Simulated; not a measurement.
# SnS4Cu2Hg, r2SCAN: a self-consistent calculation at fixed positions

Program: an electronic-structure code (development build), plane waves with its own PAW datasets. The cell is a known structure type with other elements put in, then strained and with its atoms displaced. It was generated, and needn't be a real material.

## Input

Lengths are in Å, energies in eV and positions fractional. Keys for the starting density, mixing and convergence are left out.

```yaml
crystal:
  lattice:
    - [-0.01252, 5.626614, -0.013287]
    - [5.653322, -0.01252, -0.030135]
    - [2.849916, 2.820061, -5.579168]
  atoms:
    - { symbol: Sn, position: [0.51301, 0.504129, 0.986267] }
    - { symbol: S, position: [0.392371, 0.377609, 0.737183] }
    - { symbol: S, position: [0.616594, 0.14095, 0.254879] }
    - { symbol: S, position: [0.877015, 0.884603, 0.727679] }
    - { symbol: S, position: [0.12726, 0.607439, 0.26341] }
    - { symbol: Cu, position: [0.766931, 0.246964, 0.503611] }
    - { symbol: Cu, position: [0.237005, 0.760484, 0.506714] }
    - { symbol: Hg, position: [0.992751, 0.986972, 0.022326] }
kpoints:
  mp_grid: { grid: [4, 4, 3], shift: [0.5, 0.0, 0.5] }
magnetization:
  spin_polarized: true
scf:
  occupations: { method: gaussian, width: 0.0147 }
hamiltonian:
  pseudopotentials: { kind: paw }
  xc: r2scan
basis:
  ecutwfc: 500
```

## Result

- Free energy: -36754.9689 eV per cell, -4594.3711 eV per atom (its zero depends on the PAW datasets)
- Energy extrapolated to zero smearing: -36754.9689 eV per cell
- Valence electrons: 96
- k-points at the start of the run: 24
- Spin: collinear, with every site's spin moment under 0.01 μB

Electrons near each atom are the smooth valence density's integral over a sphere (radii in Å: Sn 1.40, S 1.32, Cu 1.40, Hg 1.40). The spheres may overlap, only waves up to 11 Å⁻¹ are summed, and the values aren't ionic charges.

| Atom | Electrons |
|---|---|
| Sn 1 | 12.32 |
| S 2 | 5.39 |
| S 3 | 5.43 |
| S 4 | 5.46 |
| S 5 | 5.42 |
| Cu 6 | 18.58 |
| Cu 7 | 18.44 |
| Hg 8 | 18.62 |

Long-wave Fourier components of the smooth valence density, as its integral over the cell times exp(-iG·r), in electrons:

| h k l | d, Å | Re | Im |
|---|---|---|---|
| 0 0 1 | 5.557 | -7.98 | -0.32 |
| 0 1 1 | 5.061 | 3.27 | -1.08 |
| 1 0 1 | 5.029 | 1.78 | -1.62 |
| 0 1 0 | 5.017 | 6.44 | 0.79 |
| 1 0 0 | 5.010 | 8.30 | 1.72 |
| 1 -1 0 | 3.997 | -7.20 | -1.73 |
| 1 1 1 | 3.979 | -7.49 | 1.47 |
| 1 1 2 | 3.252 | 51.9 | -16.4 |
| 1 -1 -1 | 3.251 | 51.2 | -10.4 |
| 1 -1 1 | 3.238 | 51.2 | 9.01 |
| 1 1 0 | 3.219 | 52.0 | 11.4 |
| 0 1 2 | 3.114 | 6.67 | -3.85 |
| 1 0 2 | 3.101 | 7.35 | -3.97 |
| 1 0 -1 | 3.087 | 1.50 | 3.72 |

This state isn't known to be the ground state.
